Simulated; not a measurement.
# I6Cs2TeBe, PBEsol: a self-consistent calculation at fixed positions

Program: an electronic-structure code (development build), plane waves with its own PAW datasets. The cell is a crystal's, with a point defect. It was generated, and needn't be a real material.

## Input

Lengths are in Å, energies in eV and positions fractional. Keys for the starting density, mixing and convergence are left out.

```yaml
crystal:
  lattice:
    - [-0.08167, 5.883715, 6.10705]
    - [5.670667, 0.084442, 5.940938]
    - [5.561234, 5.608171, 0.193874]
  atoms:
    - { symbol: I, position: [0.751101, 0.256029, 0.249461] }
    - { symbol: I, position: [0.251964, 0.771339, 0.244227] }
    - { symbol: I, position: [0.249472, 0.744323, 0.754407] }
    - { symbol: I, position: [0.735728, 0.267356, 0.74928] }
    - { symbol: I, position: [0.248764, 0.247248, 0.74418] }
    - { symbol: I, position: [0.747369, 0.737726, 0.262224] }
    - { symbol: Cs, position: [0.240727, 0.265331, 0.2265] }
    - { symbol: Cs, position: [0.75366, 0.75497, 0.747705] }
    - { symbol: Te, position: [0.01065, 0.980001, 0.015584] }
    - { symbol: Be, position: [0.488496, 0.427223, 0.517994] }
kpoints:
  mp_grid: { grid: [3, 3, 3], shift: [0.5, 0.5, 0.5] }
magnetization:
  spin_polarized: false
scf:
  occupations: { method: fermi_dirac, width: 0.0131 }
  lower_state_search: "off"
hamiltonian:
  pseudopotentials: { kind: paw }
  xc: pbesol
total_charge: -2
basis:
  ecutwfc: 420
```

## Result

- Free energy: -62747.7956 eV per cell, -6274.7796 eV per atom (its zero depends on the PAW datasets)
- Energy extrapolated to zero smearing: -62747.7939 eV per cell
- Valence electrons: 140
- k-points at the start of the run: 14
- Spin: not polarised

Electrons near each atom are the smooth valence density's integral over a sphere (radii in Å: I 1.40, Cs 1.40, Te 1.40, Be 1.31). The spheres may overlap, only waves up to 11 Å⁻¹ are summed, and the values aren't ionic charges.

| Atom | Electrons |
|---|---|
| I 1 | 15.20 |
| I 2 | 15.19 |
| I 3 | 15.18 |
| I 4 | 15.15 |
| I 5 | 15.20 |
| I 6 | 15.18 |
| Cs 7 | 6.70 |
| Cs 8 | 6.70 |
| Te 9 | 14.36 |
| Be 10 | 1.53 |

Long-wave Fourier components of the smooth valence density, as its integral over the cell times exp(-iG·r), in electrons:

| h k l | d, Å | Re | Im |
|---|---|---|---|
| 1 0 0 | 6.849 | 11.6 | -1.03 |
| 1 1 1 | 6.714 | 10.1 | -0.92 |
| 0 1 0 | 6.598 | 10.5 | 1.12 |
| 0 0 1 | 6.427 | 12.5 | -1.11 |
| 1 1 0 | 5.918 | 31.2 | -2.14 |
| 1 0 1 | 5.693 | 31.4 | -5.83 |
| 0 1 1 | 5.654 | 31.2 | -1.16 |
| 2 1 1 | 4.236 | -3.06 | -1.39 |
| 1 2 1 | 4.101 | -3.82 | -4.95 |
| 1 -1 0 | 4.082 | -3.04 | -6.67 |
| 1 0 -1 | 4.075 | -3.22 | -0.67 |
| 0 1 -1 | 3.982 | -3.49 | 3.81 |
| 1 1 2 | 3.946 | -3.50 | 1.96 |
| 2 1 0 | 3.609 | 9.15 | -0.33 |

This state isn't known to be the ground state.
